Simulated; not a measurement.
# RhSn2, r2SCAN +U: a self-consistent calculation at fixed positions

Program: an electronic-structure code (development build), plane waves with its own PAW datasets. The cell is a known structure type with other elements put in, then strained and with its atoms displaced. It was generated, and needn't be a real material.

## Input

Lengths are in Å, energies in eV and positions fractional. Keys for the starting density, mixing and convergence are left out.

```yaml
crystal:
  lattice:
    - [-0.049941, 3.251397, 3.22562]
    - [3.284375, -0.067739, 3.243417]
    - [3.262848, 3.247668, -0.046212]
  atoms:
    - { symbol: Rh, position: [0.988544, 0.995432, 0.003249] }
    - { symbol: Sn, position: [0.264821, 0.218892, 0.27359] }
    - { symbol: Sn, position: [0.764389, 0.725933, 0.779705] }
kpoints:
  mp_grid: { grid: [5, 5, 5], shift: [0.5, 0.0, 0.0] }
magnetization:
  spin_polarized: false
scf:
  occupations: { method: fermi_dirac }
  lower_state_search: "off"
hamiltonian:
  pseudopotentials: { kind: paw }
  xc: r2scan
  hubbard:
    projectors: all-electron-ortho-atomic
    sites: [{ species: Rh, l: d, u: 2.6, j: 0.88 }]
basis:
  ecutwfc: 500
```

## Result

- Free energy: -18492.5119 eV per cell, -6164.1706 eV per atom (its zero depends on the PAW datasets)
- Energy extrapolated to zero smearing: -18492.4947 eV per cell
- Valence electrons: 45
- k-points at the start of the run: 63
- Spin: not polarised

Electrons near each atom are the smooth valence density's integral over a sphere (radii in Å: Rh 1.40, Sn 1.40). The spheres may overlap, only waves up to 11 Å⁻¹ are summed, and the values aren't ionic charges.

| Atom | Electrons |
|---|---|
| Rh 1 | 16.34 |
| Sn 2 | 12.17 |
| Sn 3 | 12.17 |

Eigenvalues of the Hubbard occupation matrices (for one spin):

- Rh 1 4d: 0.80 0.81 0.81 0.94 0.94

Long-wave Fourier components of the smooth valence density, as the integral over the cell of the density times exp(-iG·r), in electrons:

| h k l | d, Å | Re | Im |
|---|---|---|---|
| 0 1 0 | 3.828 | 13.2 | 0.42 |
| 1 0 0 | 3.800 | 12.7 | 0.94 |
| 0 0 1 | 3.795 | 13.1 | -0.30 |
| 1 1 1 | 3.724 | 11.8 | 1.10 |
| 0 1 1 | 3.298 | -5.90 | -0.01 |
| 1 0 1 | 3.282 | -5.33 | 5.08 |
| 1 1 0 | 3.257 | -5.86 | -0.26 |
| 1 -1 0 | 2.352 | 20.6 | -2.97 |
| 0 1 -1 | 2.335 | 20.2 | 4.63 |
| 1 0 -1 | 2.328 | 20.7 | 1.71 |
| 1 2 1 | 2.307 | 20.5 | 1.98 |
| 1 1 2 | 2.301 | 20.1 | -2.62 |
| 2 1 1 | 2.289 | 20.1 | -0.95 |
| 1 -1 1 | 2.000 | 6.56 | 0.21 |

This state isn't known to be the ground state.
